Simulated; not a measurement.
# ZnNd, a composed functional: a self-consistent calculation at fixed positions

Program: an electronic-structure code (development build), plane waves with its own PAW datasets. The cell is a known structure type with other elements put in, then strained and with its atoms displaced. It was generated, and needn't be a real material.

## Input

Lengths are in Å, energies in eV and positions fractional. Keys for the starting density, mixing and convergence are left out.

```yaml
crystal:
  lattice:
    - [3.550468, -0.010674, 0.042696]
    - [-0.010674, 3.606842, 0.018065]
    - [0.042421, 0.017949, 3.569037]
  atoms:
    - { symbol: Zn, position: [0.472908, 0.511474, 0.438246] }
    - { symbol: Nd, position: [0.023907, 0.09412, 0.989784] }
kpoints:
  mp_grid: { grid: [5, 5, 5], shift: [0.0, 0.5, 0.5] }
magnetization:
  spin_polarized: false
scf:
  occupations: { method: fermi_dirac }
  lower_state_search: standard
hamiltonian:
  pseudopotentials: { kind: paw }
  xc: { exchange: r2scan, correlation: pbe }
basis:
  ecutwfc: 500
```

## Result

- Free energy: -10666.6471 eV per cell, -5333.3236 eV per atom (its zero depends on the PAW datasets)
- Energy extrapolated to zero smearing: -10666.4898 eV per cell
- Valence electrons: 26
- k-points at the start of the run: 63
- Spin: not polarised

Electrons near each atom are the smooth valence density's integral over a sphere (radii in Å: Zn 1.40, Nd 1.40). The spheres may overlap, only waves up to 11 Å⁻¹ are summed, and the values aren't ionic charges.

| Atom | Electrons |
|---|---|
| Zn 1 | 11.35 |
| Nd 2 | 11.60 |

Long-wave Fourier components of the smooth valence density, as its integral over the cell times exp(-iG·r), in electrons:

| h k l | d, Å | Re | Im |
|---|---|---|---|
| 0 1 0 | 3.607 | -2.68 | -3.82 |
| 0 0 1 | 3.568 | -0.69 | -3.03 |
| 1 0 0 | 3.550 | -1.35 | -2.77 |
| 0 1 1 | 2.550 | 11.7 | -0.20 |
| 1 0 1 | 2.547 | 11.6 | 3.61 |
| 1 -1 0 | 2.538 | 12.0 | 4.00 |
| 0 1 -1 | 2.524 | 10.8 | -6.44 |
| 1 1 0 | 2.522 | 11.3 | -2.65 |
| 1 0 -1 | 2.487 | 12.2 | -2.67 |
| 1 1 1 | 2.083 | -2.92 | -5.33 |
| 1 -1 1 | 2.078 | -2.12 | -2.11 |
| 1 -1 -1 | 2.058 | -3.13 | 2.24 |
| 1 1 -1 | 2.037 | -3.77 | -0.64 |
| 0 2 0 | 1.803 | 6.63 | -3.00 |

This state isn't known to be the ground state.
